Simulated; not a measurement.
# Cs4B2As4, r2SCAN: a self-consistent calculation at fixed positions

Program: an electronic-structure code (development build), plane waves with its own PAW datasets. The cell is a known structure type with other elements put in, at an estimated volume. It was generated, and needn't be a real material.

## Input

Lengths are in Å, energies in eV and positions fractional. Keys for the starting density, mixing and convergence are left out.

```yaml
crystal:
  lattice:
    - [0.0, 0.0, 6.386993]
    - [7.175418, -3.766038, 3.193496]
    - [7.175418, 3.766038, -3.193496]
  atoms:
    - { symbol: Cs, position: [0.3356, 0.0173, 0.6885] }
    - { symbol: Cs, position: [0.6644, 0.9827, 0.3115] }
    - { symbol: Cs, position: [0.1644, 0.6885, 0.0173] }
    - { symbol: Cs, position: [0.8356, 0.3115, 0.9827] }
    - { symbol: B, position: [0.25, 0.5, 0.5] }
    - { symbol: B, position: [0.75, 0.5, 0.5] }
    - { symbol: As, position: [0.3458, 0.7452, 0.4368] }
    - { symbol: As, position: [0.6542, 0.2548, 0.5632] }
    - { symbol: As, position: [0.1542, 0.4368, 0.7452] }
    - { symbol: As, position: [0.8458, 0.5632, 0.2548] }
kpoints:
  mp_grid: { grid: [4, 3, 3], shift: [0.0, 0.0, 0.0] }
magnetization:
  spin_polarized: false
scf:
  occupations: { method: fermi_dirac }
  lower_state_search: "off"
hamiltonian:
  pseudopotentials: { kind: paw }
  xc: r2scan
basis:
  ecutwfc: 500
```

## Result

- Free energy: -42516.1118 eV per cell, -4251.6112 eV per atom (its zero depends on the PAW datasets)
- Energy extrapolated to zero smearing: -42515.9777 eV per cell
- Valence electrons: 102
- k-points at the start of the run: 14
- Spin: not polarised

Electrons near each atom are the smooth valence density's integral over a sphere (radii in Å: Cs 1.40, B 1.15, As 1.40). The spheres may overlap, only waves up to 11 Å⁻¹ are summed, and the values aren't ionic charges.

| Atom | Electrons |
|---|---|
| Cs 1 | 6.69 |
| Cs 2 | 6.69 |
| Cs 3 | 6.69 |
| Cs 4 | 6.69 |
| B 5 | 2.33 |
| B 6 | 2.33 |
| As 7 | 13.93 |
| As 8 | 13.93 |
| As 9 | 13.93 |
| As 10 | 13.93 |

Long-wave Fourier components of the smooth valence density, as its integral over the cell times exp(-iG·r), in electrons:

| h k l | d, Å | Re | Im |
|---|---|---|---|
| 0 1 1 | 7.175 | 20.5 | 0.00 |
| 0 0 1 | 6.669 | -22.8 | 0.00 |
| 0 1 0 | 6.669 | -22.8 | 0.00 |
| 0 1 2 | 4.038 | -8.64 | 0.00 |
| 0 2 1 | 4.038 | -8.64 | 0.00 |
| 1 0 -2 | 4.030 | -20.2 | 0.00 |
| 1 1 1 | 4.030 | -20.2 | 0.00 |
| 1 2 0 | 4.030 | 20.2 | 0.00 |
| 1 -1 -1 | 4.030 | 20.2 | 0.00 |
| 0 1 -1 | 3.766 | -21.4 | 0.00 |
| 0 2 2 | 3.588 | -40.0 | 0.00 |
| 0 0 2 | 3.335 | -1.80 | 0.00 |
| 0 2 0 | 3.335 | -1.80 | 0.00 |
| 2 1 -1 | 3.193 | 52.9 | 0.00 |

This state isn't known to be the ground state.
